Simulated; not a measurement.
# B2La2N2Ni2, PBE +U: a self-consistent calculation at fixed positions

Program: an electronic-structure code (development build), plane waves with its own PAW datasets. The cell is strained, with displaced atoms. It was generated, and needn't be a real material.

## Input

Lengths are in Å, energies in eV and positions fractional. Keys for the starting density, mixing and convergence are left out.

```yaml
crystal:
  lattice:
    - [3.751141, -0.015288, 0.012795]
    - [-0.015288, 3.804025, -0.000829]
    - [0.026207, -0.001699, 7.573443]
  atoms:
    - { symbol: B, position: [0.735939, 0.755081, 0.433216] }
    - { symbol: B, position: [0.207936, 0.20124, 0.565714] }
    - { symbol: La, position: [0.272626, 0.252674, 0.164407] }
    - { symbol: La, position: [0.687912, 0.760536, 0.814481] }
    - { symbol: "N", position: [0.754157, 0.83102, 0.178953] }
    - { symbol: "N", position: [0.28191, 0.301953, 0.833258] }
    - { symbol: Ni, position: [0.709379, 0.22998, 0.47051] }
    - { symbol: Ni, position: [0.251254, 0.715073, 0.520889] }
kpoints:
  mp_grid: { grid: [5, 5, 3], shift: [0.0, 0.5, 0.0] }
magnetization:
  spin_polarized: true
  magnetic_field: 7.59
scf:
  occupations: { method: methfessel_paxton, width: 0.0138 }
hamiltonian:
  pseudopotentials: { kind: paw }
  xc: pbe
  hubbard:
    projectors: all-electron-ortho-atomic
    sites: [{ species: Ni, l: d, u_eff: 5.62 }]
basis:
  ecutwfc: 420
```

## Result

- Free energy: -25257.5272 eV per cell, -3157.1909 eV per atom (its zero depends on the PAW datasets)
- Energy extrapolated to zero smearing: -25257.5272 eV per cell
- Valence electrons: 74
- k-points at the start of the run: 38
- Spin: collinear, with every site's spin moment under 0.01 μB

Electrons near each atom are the smooth valence density's integral over a sphere (radii in Å: B 1.15, La 1.40, N 1.02, Ni 1.38). The spheres may overlap, only waves up to 11 Å⁻¹ are summed, and the values aren't ionic charges.

| Atom | Electrons |
|---|---|
| B 1 | 3.11 |
| B 2 | 2.97 |
| La 3 | 8.32 |
| La 4 | 8.35 |
| N 5 | 4.71 |
| N 6 | 4.74 |
| Ni 7 | 18.59 |
| Ni 8 | 18.60 |

Long-wave Fourier components of the smooth valence density, as its integral over the cell times exp(-iG·r), in electrons:

| h k l | d, Å | Re | Im |
|---|---|---|---|
| 0 0 1 | 7.573 | -26.0 | -0.54 |
| 0 1 0 | 3.804 | 0.19 | -0.47 |
| 0 0 2 | 3.787 | 19.9 | 1.00 |
| 1 0 0 | 3.751 | -7.24 | -0.72 |
| 0 1 -1 | 3.400 | 7.03 | 2.00 |
| 0 1 1 | 3.399 | -4.76 | -3.86 |
| 1 0 1 | 3.370 | 6.10 | -1.38 |
| 1 0 -1 | 3.352 | -1.99 | 0.59 |
| 0 1 -2 | 2.684 | -7.42 | 0.14 |
| 0 1 2 | 2.683 | 4.41 | -1.50 |
| 1 -1 0 | 2.682 | -11.2 | 4.21 |
| 1 0 2 | 2.674 | -10.9 | -4.31 |
| 1 1 0 | 2.660 | 11.0 | 9.48 |
| 1 0 -2 | 2.656 | 7.49 | 0.75 |

This state isn't known to be the ground state.
